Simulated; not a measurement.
# K2EuMn2, PBE +U with spin-orbit coupling: a self-consistent calculation at fixed positions

Program: an electronic-structure code (development build), plane waves with its own PAW datasets. The cell is a known structure type with other elements put in, at an estimated volume. It was generated, and needn't be a real material.

## Input

Lengths are in Å, energies in eV and positions fractional. Keys for the starting density, mixing and convergence are left out.

```yaml
crystal:
  lattice:
    - [2.35761, 4.083499, 0.0]
    - [-2.35761, 4.083499, 0.0]
    - [0.0, 0.0, 7.94669]
  atoms:
    - { symbol: K, position: [0.3333, 0.3334, 0.26] }
    - { symbol: K, position: [0.6667, 0.6666, 0.74] }
    - { symbol: Eu, position: [0.0, 0.0, 0.0] }
    - { symbol: Mn, position: [0.3333, 0.3334, 0.62] }
    - { symbol: Mn, position: [0.6667, 0.6666, 0.38] }
kpoints:
  mp_grid: { grid: [5, 5, 3], shift: [0.0, 0.0, 0.0] }
magnetization:
  noncollinear: true
  spin_orbit: true
scf:
  occupations: { method: fermi_dirac }
hamiltonian:
  pseudopotentials: { kind: paw_fr }
  xc: pbe
  hubbard:
    projectors: all-electron-ortho-atomic
    sites: [{ species: Eu, l: f, u_eff: 6.51 }]
basis:
  ecutwfc: 420
```

## Result

- Free energy: -19630.3018 eV per cell, -3926.0604 eV per atom (its zero depends on the PAW datasets)
- Energy extrapolated to zero smearing: -19629.9481 eV per cell
- Valence electrons: 65
- k-points at the start of the run: 24
- Spin: spinor wavefunctions, with every site's spin moment under 0.01 μB

Electrons near each atom are the smooth valence density's integral over a sphere (radii in Å: K 1.40, Eu 1.40, Mn 1.40). The spheres may overlap, only waves up to 11 Å⁻¹ are summed, and the values aren't ionic charges.

| Atom | Electrons |
|---|---|
| K 1 | 8.02 |
| K 2 | 8.02 |
| Eu 3 | 14.55 |
| Mn 4 | 13.94 |
| Mn 5 | 13.94 |

Eigenvalues of the Hubbard occupation matrices (spin and orbital together):

- Eu 3 4f: 0.00 0.00 0.00 0.00 0.00 0.00 0.18 0.18 1.00 1.00 1.00 1.00 1.00 1.00

Long-wave Fourier components of the smooth valence density, as its integral over the cell times exp(-iG·r), in electrons:

| h k l | d, Å | Re | Im |
|---|---|---|---|
| 0 0 1 | 7.947 | -6.44 | 0.00 |
| 0 1 0 | 4.083 | -6.53 | 0.00 |
| 1 0 0 | 4.083 | -6.51 | 0.00 |
| 1 1 0 | 4.083 | -6.51 | 0.00 |
| 0 0 2 | 3.973 | 1.00 | 0.00 |
| 0 1 1 | 3.632 | 23.3 | 0.00 |
| 0 1 -1 | 3.632 | 16.0 | 0.00 |
| 1 0 1 | 3.632 | 23.3 | 0.00 |
| 1 0 -1 | 3.632 | 16.0 | 0.00 |
| 1 1 1 | 3.632 | 16.0 | 0.00 |
| 1 1 -1 | 3.632 | 23.3 | 0.00 |
| 0 1 2 | 2.848 | -2.95 | 0.00 |
| 0 1 -2 | 2.848 | 29.4 | 0.00 |
| 1 0 2 | 2.848 | -2.96 | 0.00 |

A later search on this cell and these settings reached a state 2329 meV per atom lower, so the state above isn't the ground state.
